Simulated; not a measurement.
# Rh3TbCd2, PBE: a self-consistent calculation at fixed positions

Program: an electronic-structure code (development build), plane waves with its own PAW datasets. The cell is a known structure type with other elements put in, then strained and with its atoms displaced. It was generated, and needn't be a real material.

## Input

Lengths are in Å, energies in eV and positions fractional. Keys for the starting density, mixing and convergence are left out.

```yaml
crystal:
  lattice:
    - [3.118367, 5.41631, 0.015038]
    - [-3.113307, 5.413389, 0.043372]
    - [-0.01611, 0.019174, 3.559167]
  atoms:
    - { symbol: Rh, position: [0.505717, 0.463314, 0.498086] }
    - { symbol: Rh, position: [0.483233, 0.003952, 0.553362] }
    - { symbol: Rh, position: [0.9807, 0.50386, 0.540554] }
    - { symbol: Tb, position: [0.991396, 0.019655, 0.060637] }
    - { symbol: Cd, position: [0.393589, 0.339642, 0.00866] }
    - { symbol: Cd, position: [0.646286, 0.684875, 0.983408] }
kpoints:
  mp_grid: { grid: [4, 4, 5], shift: [0.5, 0.5, 0.0] }
magnetization:
  spin_polarized: false
scf:
  occupations: { method: fermi_dirac }
  lower_state_search: "off"
hamiltonian:
  pseudopotentials: { kind: paw }
  xc: pbe
basis:
  ecutwfc: 420
```

## Result

- Free energy: -45652.1003 eV per cell, -7608.6834 eV per atom (its zero depends on the PAW datasets)
- Energy extrapolated to zero smearing: -45651.5736 eV per cell
- Valence electrons: 110
- k-points at the start of the run: 40
- Spin: not polarised

Electrons near each atom are the smooth valence density's integral over a sphere (radii in Å: Rh 1.40, Tb 1.40, Cd 1.40). The spheres may overlap, only waves up to 11 Å⁻¹ are summed, and the values aren't ionic charges.

| Atom | Electrons |
|---|---|
| Rh 1 | 16.75 |
| Rh 2 | 16.36 |
| Rh 3 | 16.12 |
| Tb 4 | 16.70 |
| Cd 5 | 19.68 |
| Cd 6 | 19.36 |

Long-wave Fourier components of the smooth valence density, as its integral over the cell times exp(-iG·r), in electrons:

| h k l | d, Å | Re | Im |
|---|---|---|---|
| 1 1 0 | 5.415 | -9.45 | 1.24 |
| 1 0 0 | 5.404 | -23.2 | 4.68 |
| 0 1 0 | 5.399 | -14.9 | -4.06 |
| 0 0 1 | 3.559 | 6.32 | 2.83 |
| 2 1 0 | 3.125 | 24.3 | -10.3 |
| 1 2 0 | 3.122 | 27.6 | -14.2 |
| 1 -1 0 | 3.116 | 26.8 | -5.12 |
| 0 1 1 | 2.990 | 6.46 | -1.46 |
| 1 1 1 | 2.989 | 14.9 | -10.6 |
| 1 0 -1 | 2.976 | 3.90 | 7.57 |
| 1 0 1 | 2.969 | 1.34 | -2.97 |
| 1 1 -1 | 2.959 | 10.3 | 11.8 |
| 0 1 -1 | 2.954 | 11.2 | 5.48 |
| 2 2 0 | 2.707 | 20.1 | 13.8 |

This state isn't known to be the ground state.
